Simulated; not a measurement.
# Mo2InO7Rb, r2SCAN: a self-consistent calculation at fixed positions

Program: an electronic-structure code (development build), plane waves with its own PAW datasets. The cell is a crystal's, with a point defect. It was generated, and needn't be a real material.

## Input

Lengths are in Å, energies in eV and positions fractional. Keys for the starting density, mixing and convergence are left out.

```yaml
crystal:
  lattice:
    - [5.835472, 0.003194, 0.000597]
    - [-2.91497, 5.0449, 0.002857]
    - [0.000782, 0.004774, 7.663506]
  atoms:
    - { symbol: Mo, position: [0.342622, 0.650874, 0.238155] }
    - { symbol: Mo, position: [0.638139, 0.326707, 0.729666] }
    - { symbol: In, position: [0.023657, 0.99053, 0.032946] }
    - { symbol: O, position: [0.327661, 0.671091, 0.468682] }
    - { symbol: O, position: [0.690998, 0.339399, 0.500753] }
    - { symbol: Rb, position: [0.038502, 0.050969, 0.477155] }
    - { symbol: O, position: [0.105261, 0.291742, 0.154761] }
    - { symbol: O, position: [0.65197, 0.832636, 0.166983] }
    - { symbol: O, position: [0.133809, 0.830906, 0.149162] }
    - { symbol: O, position: [0.244331, 0.101181, 0.815134] }
    - { symbol: O, position: [0.866346, 0.153808, 0.829752] }
kpoints:
  mp_grid: { grid: [4, 4, 3], shift: [0.0, 0.0, 0.0] }
magnetization:
  spin_polarized: false
scf:
  occupations: { method: gaussian, width: 0.2758 }
  lower_state_search: "off"
hamiltonian:
  pseudopotentials: { kind: paw }
  xc: r2scan
total_charge: -1
basis:
  ecutwfc: 500
```

## Result

- Free energy: -22793.1211 eV per cell, -2072.1019 eV per atom (its zero depends on the PAW datasets)
- Energy extrapolated to zero smearing: -22793.0061 eV per cell
- Valence electrons: 93
- k-points at the start of the run: 26
- Spin: not polarised

Electrons near each atom are the smooth valence density's integral over a sphere (radii in Å: Mo 1.40, In 1.40, O 0.95, Rb 1.40). The spheres may overlap, only waves up to 11 Å⁻¹ are summed, and the values aren't ionic charges.

| Atom | Electrons |
|---|---|
| Mo 1 | 13.91 |
| Mo 2 | 12.76 |
| In 3 | 13.07 |
| O 4 | 5.68 |
| O 5 | 5.67 |
| Rb 6 | 7.50 |
| O 7 | 5.83 |
| O 8 | 5.92 |
| O 9 | 5.97 |
| O 10 | 5.65 |
| O 11 | 5.53 |

Long-wave Fourier components of the smooth valence density, as its integral over the cell times exp(-iG·r), in electrons:

| h k l | d, Å | Re | Im |
|---|---|---|---|
| 0 0 1 | 7.663 | 6.29 | -8.51 |
| 1 0 0 | 5.054 | 7.90 | -7.98 |
| 1 -1 0 | 5.050 | 6.94 | 4.47 |
| 0 1 0 | 5.046 | 11.2 | -5.67 |
| 1 0 1 | 4.221 | -4.84 | -7.82 |
| 1 0 -1 | 4.218 | 30.9 | -0.49 |
| 1 -1 -1 | 4.217 | -10.7 | 4.99 |
| 0 1 1 | 4.217 | 41.7 | 5.06 |
| 1 -1 1 | 4.216 | 33.5 | -0.22 |
| 0 1 -1 | 4.212 | -13.1 | 0.43 |
| 0 0 2 | 3.832 | -7.42 | -9.82 |
| 1 0 2 | 3.055 | 13.3 | -1.53 |
| 0 1 2 | 3.054 | 15.3 | 2.32 |
| 1 -1 -2 | 3.053 | 9.56 | -1.42 |

This state isn't known to be the ground state.
